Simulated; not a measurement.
# Pd4Mg2Ga2Ir, PBE: a self-consistent calculation at fixed positions

Program: an electronic-structure code (development build), plane waves with its own PAW datasets. The cell is a crystal's, with a point defect. It was generated, and needn't be a real material.

## Input

Lengths are in Å, energies in eV and positions fractional. Keys for the starting density, mixing and convergence are left out.

```yaml
crystal:
  lattice:
    - [2.224037, 3.849002, 0.00206]
    - [-2.222663, 3.848208, -0.000811]
    - [0.00557, 0.001399, 8.630863]
  atoms:
    - { symbol: Pd, position: [0.31848, 0.330687, 0.085913] }
    - { symbol: Pd, position: [0.694943, 0.675283, 0.605635] }
    - { symbol: Pd, position: [0.344367, 0.32785, 0.406976] }
    - { symbol: Pd, position: [0.640425, 0.670318, 0.917066] }
    - { symbol: Mg, position: [0.639049, 0.667161, 0.263611] }
    - { symbol: Mg, position: [0.33934, 0.353731, 0.763848] }
    - { symbol: Ga, position: [0.997174, 0.964051, 0.997476] }
    - { symbol: Ga, position: [0.008484, 0.999994, 0.493955] }
    - { symbol: Ir, position: [0.042923, 0.883646, 0.245613] }
kpoints:
  mp_grid: { grid: [5, 5, 2], shift: [0.0, 0.0, 0.0] }
magnetization:
  spin_polarized: false
scf:
  occupations: { method: fermi_dirac }
  lower_state_search: "off"
hamiltonian:
  pseudopotentials: { kind: paw }
  xc: pbe
basis:
  ecutwfc: 420
```

## Result

- Free energy: -51242.6371 eV per cell, -5693.6263 eV per atom (its zero depends on the PAW datasets)
- Energy extrapolated to zero smearing: -51242.5741 eV per cell
- Valence electrons: 135
- k-points at the start of the run: 26
- Spin: not polarised

Electrons near each atom are the smooth valence density's integral over a sphere (radii in Å: Pd 1.40, Mg 1.40, Ga 1.40, Ir 1.40). The spheres may overlap, only waves up to 11 Å⁻¹ are summed, and the values aren't ionic charges.

| Atom | Electrons |
|---|---|
| Pd 1 | 17.41 |
| Pd 2 | 17.23 |
| Pd 3 | 17.39 |
| Pd 4 | 17.34 |
| Mg 5 | 9.51 |
| Mg 6 | 8.90 |
| Ga 7 | 12.57 |
| Ga 8 | 12.44 |
| Ir 9 | 16.57 |

Long-wave Fourier components of the smooth valence density, as its integral over the cell times exp(-iG·r), in electrons:

| h k l | d, Å | Re | Im |
|---|---|---|---|
| 0 0 1 | 8.631 | 2.21 | -15.3 |
| 0 0 2 | 4.315 | 15.3 | 2.25 |
| 1 0 0 | 3.851 | -3.81 | -4.56 |
| 0 1 0 | 3.850 | -5.30 | 11.3 |
| 1 1 0 | 3.849 | -3.48 | 7.74 |
| 1 0 1 | 3.518 | -17.4 | -13.0 |
| 0 1 -1 | 3.517 | 3.63 | 11.6 |
| 1 1 1 | 3.515 | 15.8 | -10.5 |
| 1 0 -1 | 3.515 | 13.6 | 7.93 |
| 0 1 1 | 3.515 | -6.01 | -7.79 |
| 1 1 -1 | 3.515 | -13.2 | 11.8 |
| 0 0 3 | 2.877 | 5.43 | 8.22 |
| 1 0 2 | 2.875 | 9.66 | -3.91 |
| 0 1 -2 | 2.874 | 7.34 | -5.60 |

This state isn't known to be the ground state.
